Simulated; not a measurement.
# Pt4Zn4, PBE: a self-consistent calculation at fixed positions

Program: an electronic-structure code (development build), plane waves with its own PAW datasets. The cell is a crystal's, with a point defect. It was generated, and needn't be a real material.

## Input

Lengths are in Å, energies in eV and positions fractional. Keys for the starting density, mixing and convergence are left out.

```yaml
crystal:
  lattice:
    - [5.566664, 2.628659, 0.136144]
    - [-0.182343, 5.622004, 0.005794]
    - [0.081651, 0.00355, 3.489383]
  atoms:
    - { symbol: Pt, position: [0.979005, 0.010566, 0.050705] }
    - { symbol: Pt, position: [0.001126, 0.501069, 0.940701] }
    - { symbol: Pt, position: [0.508041, 0.228584, 0.032889] }
    - { symbol: Zn, position: [0.478083, 0.755457, 0.007934] }
    - { symbol: Zn, position: [0.264051, 0.1131, 0.45743] }
    - { symbol: Zn, position: [0.249652, 0.650149, 0.552465] }
    - { symbol: Zn, position: [0.766325, 0.339123, 0.47745] }
    - { symbol: Pt, position: [0.757149, 0.884688, 0.513159] }
kpoints:
  mp_grid: { grid: [3, 4, 5], shift: [0.0, 0.5, 0.5] }
magnetization:
  spin_polarized: false
scf:
  occupations: { method: fermi_dirac }
  lower_state_search: "off"
hamiltonian:
  pseudopotentials: { kind: paw }
  xc: pbe
basis:
  ecutwfc: 420
```

## Result

- Free energy: -63368.5217 eV per cell, -7921.0652 eV per atom (its zero depends on the PAW datasets)
- Energy extrapolated to zero smearing: -63368.4671 eV per cell
- Valence electrons: 120
- k-points at the start of the run: 30
- Spin: not polarised

Electrons near each atom are the smooth valence density's integral over a sphere (radii in Å: Pt 1.40, Zn 1.40). The spheres may overlap, only waves up to 11 Å⁻¹ are summed, and the values aren't ionic charges.

| Atom | Electrons |
|---|---|
| Pt 1 | 17.46 |
| Pt 2 | 17.15 |
| Pt 3 | 17.25 |
| Zn 4 | 11.50 |
| Zn 5 | 11.75 |
| Zn 6 | 11.66 |
| Zn 7 | 11.83 |
| Pt 8 | 17.47 |

Long-wave Fourier components of the smooth valence density, as its integral over the cell times exp(-iG·r), in electrons:

| h k l | d, Å | Re | Im |
|---|---|---|---|
| 1 0 0 | 5.644 | 5.68 | 6.00 |
| 0 1 0 | 5.161 | 9.80 | -2.63 |
| 1 1 0 | 4.901 | -0.47 | 9.64 |
| 0 0 1 | 3.486 | 5.57 | -2.10 |
| 1 -1 0 | 3.224 | -5.69 | 1.99 |
| 2 1 0 | 3.036 | -5.17 | -1.08 |
| 1 0 1 | 3.031 | 2.10 | 0.93 |
| 0 1 -1 | 2.913 | 4.03 | 5.74 |
| 1 0 -1 | 2.906 | -0.69 | -5.55 |
| 1 1 1 | 2.874 | -2.91 | -4.06 |
| 0 1 1 | 2.866 | -10.2 | -12.9 |
| 2 0 0 | 2.822 | 3.80 | 7.67 |
| 1 1 -1 | 2.809 | 2.21 | 5.16 |
| 1 2 0 | 2.807 | 4.92 | 3.43 |

This state isn't known to be the ground state.
